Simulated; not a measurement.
# Fe2O4, r2SCAN: a self-consistent calculation at fixed positions

Program: an electronic-structure code (development build), plane waves with its own PAW datasets. The cell is a known structure type with other elements put in, at an estimated volume. It was generated, and needn't be a real material.

## Input

Lengths are in Å, energies in eV and positions fractional. Keys for the starting density, mixing and convergence are left out.

```yaml
crystal:
  lattice:
    - [4.064557, 0.0, 0.0]
    - [0.0, 4.064557, 0.0]
    - [0.0, 0.0, 2.7339]
  atoms:
    - { symbol: Fe, position: [0.0, 0.0, 0.0], spin: 4.0 }
    - { symbol: Fe, position: [0.5, 0.5, 0.5], spin: -4.0 }
    - { symbol: O, position: [0.307, 0.307, 0.0] }
    - { symbol: O, position: [0.193, 0.807, 0.5] }
    - { symbol: O, position: [0.693, 0.693, 0.0] }
    - { symbol: O, position: [0.807, 0.193, 0.5] }
kpoints:
  mp_grid: { grid: [5, 5, 7], shift: [0.0, 0.0, 0.5] }
magnetization:
  spin_polarized: true
scf:
  occupations: { method: fermi_dirac, width: 0.0326 }
hamiltonian:
  pseudopotentials: { kind: paw }
  xc: r2scan
basis:
  ecutwfc: 500
```

## Result

- Free energy: -11242.8157 eV per cell, -1873.8026 eV per atom (its zero depends on the PAW datasets)
- Energy extrapolated to zero smearing: -11242.8116 eV per cell
- Valence electrons: 56
- k-points at the start of the run: 36
- Spin: collinear
- Total spin moment of the cell: about 0.0 μB

Electrons near each atom are the smooth valence density's integral over a sphere (radii in Å: Fe 1.40, O 0.95). The spheres may overlap, only waves up to 11 Å⁻¹ are summed, and the values aren't ionic charges. The spin moments are the program's own, from other spheres that don't overlap.

| Atom | Electrons | Spin moment, μB |
|---|---|---|
| Fe 1 | 18.89 | 1.44 |
| Fe 2 | 18.89 | -1.44 |
| O 3 | 5.95 | -0.03 |
| O 4 | 5.95 | 0.03 |
| O 5 | 5.95 | -0.03 |
| O 6 | 5.95 | 0.03 |

Long-wave Fourier components of the smooth valence density, as its integral over the cell times exp(-iG·r), in electrons:

| h k l | d, Å | Re | Im |
|---|---|---|---|
| 1 1 0 | 2.874 | 24.0 | 0.00 |
| 1 -1 0 | 2.874 | 24.0 | 0.00 |
| 0 1 1 | 2.268 | 13.6 | 0.00 |
| 0 1 -1 | 2.268 | 13.6 | 0.00 |
| 1 0 1 | 2.268 | 13.6 | 0.00 |
| 1 0 -1 | 2.268 | 13.6 | 0.00 |
| 0 2 0 | 2.032 | 7.62 | 0.00 |
| 2 0 0 | 2.032 | 7.62 | 0.00 |
| 1 1 1 | 1.981 | -10.5 | 0.00 |
| 1 1 -1 | 1.981 | -10.5 | 0.00 |
| 1 -1 1 | 1.981 | 10.5 | 0.00 |
| 1 -1 -1 | 1.981 | 10.5 | 0.00 |
| 1 2 0 | 1.818 | 6.68 | 0.00 |
| 1 -2 0 | 1.818 | -6.68 | 0.00 |

This state isn't known to be the ground state.
